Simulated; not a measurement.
# O3TbCr, a composed functional: a self-consistent calculation at fixed positions

Program: an electronic-structure code (development build), plane waves with its own PAW datasets. The cell is a known structure type with other elements put in, at an estimated volume. It was generated, and needn't be a real material.

## Input

Lengths are in Å, energies in eV and positions fractional. Keys for the starting density, mixing and convergence are left out.

```yaml
crystal:
  lattice:
    - [3.859555, 0.0, 0.0]
    - [0.0, 3.859555, 0.0]
    - [0.0, 0.0, 3.859555]
  atoms:
    - { symbol: O, position: [0.5, 0.5, 0.0] }
    - { symbol: O, position: [0.0, 0.5, 0.5] }
    - { symbol: O, position: [0.5, 0.0, 0.5] }
    - { symbol: Tb, position: [0.0, 0.0, 0.0] }
    - { symbol: Cr, position: [0.5, 0.5, 0.5] }
kpoints:
  mp_grid: { grid: [3, 3, 3], shift: [0, 0, 0] }
magnetization:
  spin_polarized: false
scf:
  occupations: { method: fermi_dirac }
hamiltonian:
  pseudopotentials: { kind: paw }
  xc:
    exchange: pbe
    correlation: pbe
    exx: { coeff: 0.271, omega: 0.217 }
basis:
  ecutwfc: 420
```

## Result

The hybrid ran on the mesh above. Its free energy and density were then corrected to a 5×5×5 mesh, by adding the change that a PBE run showed between the two meshes.

- Free energy: -15020.2198 eV per cell, -3004.0440 eV per atom (its zero depends on the PAW datasets)
- Valence electrons: 51
- Spin: not polarised

Electrons near each atom are the smooth valence density's integral over a sphere (radii in Å: O 0.95, Tb 1.40, Cr 1.40). The spheres may overlap, only waves up to 11 Å⁻¹ are summed, and the values aren't ionic charges.

| Atom | Electrons |
|---|---|
| O 1 | 5.76 |
| O 2 | 5.76 |
| O 3 | 5.76 |
| Tb 4 | 16.45 |
| Cr 5 | 14.61 |

Long-wave Fourier components of the smooth valence density, as the integral over the cell of the density times exp(-iG·r), in electrons:

| h k l | d, Å | Re | Im |
|---|---|---|---|
| 0 0 1 | 3.860 | -2.31 | 0.00 |
| 0 1 0 | 3.860 | -2.24 | 0.00 |
| 1 0 0 | 3.860 | -2.30 | 0.00 |
| 0 1 1 | 2.729 | 15.1 | 0.00 |
| 0 1 -1 | 2.729 | 15.1 | 0.00 |
| 1 0 1 | 2.729 | 15.2 | 0.00 |
| 1 0 -1 | 2.729 | 14.9 | 0.00 |
| 1 1 0 | 2.729 | 15.1 | 0.00 |
| 1 -1 0 | 2.729 | 15.1 | 0.00 |
| 1 1 1 | 2.228 | 11.8 | 0.00 |
| 1 1 -1 | 2.228 | 12.0 | 0.00 |
| 1 -1 1 | 2.228 | 11.8 | 0.00 |
| 1 -1 -1 | 2.228 | 12.0 | 0.00 |
| 0 0 2 | 1.930 | 22.2 | 0.00 |

A later search on this cell and these settings reached a state 108 meV per atom lower, so the state above isn't the ground state. Spin polarisation was switched off, and a magnetic state may lie much lower.
